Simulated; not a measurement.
# N2CaC, a composed functional: a self-consistent calculation at fixed positions

Program: an electronic-structure code (development build), plane waves with its own PAW datasets. The cell is a known structure type with other elements put in, at an estimated volume, with no exact symmetry. It was generated, and needn't be a real material.

## Input

Lengths are in Å, energies in eV and positions fractional. Keys for the starting density, mixing and convergence are left out.

```yaml
crystal:
  lattice:
    - [1.32979384, -3.75653989, 0.00033355]
    - [-0.06102158, 2.104153, -3.25867606]
    - [4.09222935, 3.6534707, 0.04046981]
  atoms:
    - { symbol: "N", position: [0.433982, 0.58223, 0.27161] }
    - { symbol: "N", position: [0.583779, 0.425767, 0.73281] }
    - { symbol: Ca, position: [0.987736, 0.98886, 0.006268] }
    - { symbol: C, position: [0.492306, 0.493111, 0.494288] }
kpoints:
  mp_grid: { grid: [3, 4, 2], shift: [0, 0, 0] }
magnetization:
  spin_polarized: false
scf:
  occupations: { method: methfessel_paxton, width: 0.0491 }
hamiltonian:
  pseudopotentials: { kind: paw }
  xc:
    exchange: pbe
    correlation: pbe
    exx: { coeff: 0.447, omega: 0.214 }
basis:
  ecutwfc: 420
```

## Result

The hybrid ran on the mesh above. Its free energy and density were then corrected to a 5×6×4 mesh, by adding the change that a PBE run showed between the two meshes.

- Free energy: -2839.4611 eV per cell, -709.8653 eV per atom (its zero depends on the PAW datasets)
- Valence electrons: 24
- k-points at the start of the run: 14
- Spin: not polarised

Electrons near each atom are the smooth valence density's integral over a sphere (radii in Å: N 1.02, Ca 1.40, C 1.06). The spheres may overlap, only waves up to 11 Å⁻¹ are summed, and the values aren't ionic charges.

| Atom | Electrons |
|---|---|
| N 1 | 5.64 |
| N 2 | 5.46 |
| Ca 3 | 8.29 |
| C 4 | 5.82 |

Long-wave Fourier components of the smooth valence density, as the integral over the cell of the density times exp(-iG·r), in electrons:

| h k l | d, Å | Re | Im |
|---|---|---|---|
| 0 0 1 | 4.988 | 3.49 | -0.33 |
| 1 -1 -1 | 3.335 | -3.13 | 0.48 |
| 1 0 0 | 3.303 | -3.16 | 0.73 |
| 0 1 0 | 3.264 | -3.06 | 0.50 |
| 1 0 -1 | 3.140 | 12.1 | 0.51 |
| 1 -1 0 | 3.115 | 12.1 | -0.07 |
| 0 1 1 | 2.999 | 11.8 | 0.19 |
| 0 1 -1 | 2.524 | 4.30 | 0.52 |
| 1 -1 -2 | 2.522 | 4.31 | 0.28 |
| 0 0 2 | 2.494 | 0.56 | -0.08 |
| 1 0 1 | 2.482 | 4.35 | 0.48 |
| 1 0 -2 | 2.285 | 6.83 | 0.65 |
| 1 -1 1 | 2.256 | 6.71 | -0.43 |
| 0 1 2 | 2.188 | 6.43 | -0.44 |

This state isn't known to be the ground state.
